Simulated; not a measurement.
# Eu2Ir3Si5, PBE: a self-consistent calculation at fixed positions

Program: an electronic-structure code (development build), plane waves with its own PAW datasets. The cell is a known structure type with other elements put in, then strained and with its atoms displaced. It was generated, and needn't be a real material.

## Input

Lengths are in Å, energies in eV and positions fractional. Keys for the starting density, mixing and convergence are left out.

```yaml
crystal:
  lattice:
    - [0.004543, 4.538673, -0.022823]
    - [0.734439, -2.298396, 5.929679]
    - [7.373684, -2.261937, 0.032704]
  atoms:
    - { symbol: Eu, position: [0.08225, 0.431595, 0.231152] }
    - { symbol: Eu, position: [0.360462, 0.555267, 0.758439] }
    - { symbol: Ir, position: [0.86556, 0.858867, 0.38746] }
    - { symbol: Ir, position: [0.645502, 0.130434, 0.584426] }
    - { symbol: Si, position: [0.469742, 0.0606, 0.86033] }
    - { symbol: Si, position: [0.534091, 0.92593, 0.097273] }
    - { symbol: Ir, position: [0.973302, 0.986364, 0.008259] }
    - { symbol: Si, position: [0.742013, 0.499642, 0.483199] }
    - { symbol: Si, position: [0.318907, 0.952701, 0.289575] }
    - { symbol: Si, position: [0.063547, 0.016774, 0.695929] }
kpoints:
  mp_grid: { grid: [5, 3, 3], shift: [0.5, 0.0, 0.5] }
magnetization:
  spin_polarized: false
scf:
  occupations: { method: fermi_dirac }
  lower_state_search: "off"
hamiltonian:
  pseudopotentials: { kind: paw }
  xc: pbe
basis:
  ecutwfc: 420
```

## Result

- Free energy: -56501.9887 eV per cell, -5650.1989 eV per atom (its zero depends on the PAW datasets)
- Energy extrapolated to zero smearing: -56501.0702 eV per cell
- Valence electrons: 105
- k-points at the start of the run: 23
- Spin: not polarised

Electrons near each atom are the smooth valence density's integral over a sphere (radii in Å: Eu 1.40, Ir 1.40, Si 1.40). The spheres may overlap, only waves up to 11 Å⁻¹ are summed, and the values aren't ionic charges.

| Atom | Electrons |
|---|---|
| Eu 1 | 14.72 |
| Eu 2 | 14.70 |
| Ir 3 | 16.37 |
| Ir 4 | 16.32 |
| Si 5 | 4.77 |
| Si 6 | 4.90 |
| Ir 7 | 16.38 |
| Si 8 | 4.00 |
| Si 9 | 4.25 |
| Si 10 | 4.38 |

Long-wave Fourier components of the smooth valence density, as its integral over the cell times exp(-iG·r), in electrons:

| h k l | d, Å | Re | Im |
|---|---|---|---|
| 0 0 1 | 7.317 | -7.48 | -2.72 |
| 0 1 0 | 5.916 | 15.8 | 1.58 |
| 0 1 1 | 4.914 | 6.03 | 0.37 |
| 0 1 -1 | 4.340 | -3.01 | 2.73 |
| 1 -1 -1 | 4.130 | 12.5 | 6.58 |
| 1 0 0 | 4.111 | 12.9 | 5.74 |
| 1 -1 0 | 4.037 | 7.01 | 18.7 |
| 1 0 -1 | 4.007 | 5.96 | 9.69 |
| 0 0 2 | 3.658 | -3.69 | -1.14 |
| 0 1 2 | 3.304 | 15.3 | -0.94 |
| 1 -1 -2 | 3.275 | 4.65 | -35.6 |
| 1 0 1 | 3.272 | 13.1 | -36.2 |
| 1 -1 1 | 3.140 | 7.38 | 1.81 |
| 1 0 -2 | 3.119 | 5.53 | 14.6 |

This state isn't known to be the ground state.
